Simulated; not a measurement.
# O4CaGeLi2, r2SCAN: a self-consistent calculation at fixed positions

Program: an electronic-structure code (development build), plane waves with its own PAW datasets. The cell matches entry 1529969 of the Crystallography Open Database, at 1.032 times its volume per atom.

## Input

Lengths are in Å, energies in eV and positions fractional. Keys for the starting density, mixing and convergence are left out.

```yaml
crystal:
  lattice:
    - [-2.598059, 2.598059, 3.332853]
    - [2.598059, -2.598059, 3.332853]
    - [2.598059, 2.598059, -3.332853]
  atoms:
    - { symbol: O, position: [0.348, 0.348, 0.398] }
    - { symbol: O, position: [0.652, 0.05, 0.0] }
    - { symbol: O, position: [0.95, 0.95, 0.602] }
    - { symbol: O, position: [0.05, 0.652, 0.0] }
    - { symbol: Ca, position: [0.5, 0.5, 0.0] }
    - { symbol: Ge, position: [0.0, 0.0, 0.0] }
    - { symbol: Li, position: [0.75, 0.25, 0.5] }
    - { symbol: Li, position: [0.25, 0.75, 0.5] }
kpoints:
  mp_grid: { grid: [5, 5, 5], shift: [0.5, 0.5, 0.5] }
magnetization:
  spin_polarized: false
scf:
  occupations: { method: fermi_dirac }
  lower_state_search: "off"
hamiltonian:
  pseudopotentials: { kind: paw }
  xc: r2scan
basis:
  ecutwfc: 500
```

## Result

- Free energy: -8818.3345 eV per cell, -1102.2918 eV per atom (its zero depends on the PAW datasets)
- Energy extrapolated to zero smearing: -8818.3345 eV per cell
- Valence electrons: 54
- k-points at the start of the run: 18
- Spin: not polarised

Electrons near each atom are the smooth valence density's integral over a sphere (radii in Å: O 0.95, Ca 1.40, Ge 1.40, Li 1.40). The spheres may overlap, only waves up to 11 Å⁻¹ are summed, and the values aren't ionic charges.

| Atom | Electrons |
|---|---|
| O 1 | 5.78 |
| O 2 | 5.78 |
| O 3 | 5.78 |
| O 4 | 5.78 |
| Ca 5 | 8.46 |
| Ge 6 | 14.94 |
| Li 7 | 3.58 |
| Li 8 | 3.58 |

Long-wave Fourier components of the smooth valence density, as its integral over the cell times exp(-iG·r), in electrons:

| h k l | d, Å | Re | Im |
|---|---|---|---|
| 0 1 0 | 4.098 | 7.93 | 0.00 |
| 0 1 -1 | 4.098 | 7.93 | 0.00 |
| 1 0 0 | 4.098 | 7.93 | 0.00 |
| 1 0 -1 | 4.098 | 7.93 | 0.00 |
| 0 0 1 | 3.674 | 14.8 | 0.00 |
| 1 -1 0 | 3.674 | 14.8 | 0.00 |
| 1 1 -1 | 3.333 | 6.28 | 0.00 |
| 1 -1 1 | 2.598 | 3.98 | 0.00 |
| 1 -1 -1 | 2.598 | 3.98 | 0.00 |
| 0 2 -1 | 2.469 | 16.1 | -13.6 |
| 1 1 0 | 2.469 | 16.1 | 13.6 |
| 1 1 -2 | 2.469 | 16.1 | 13.6 |
| 2 0 -1 | 2.469 | 16.1 | -13.6 |
| 0 1 1 | 2.194 | 1.69 | 6.34 |

This state isn't known to be the ground state.
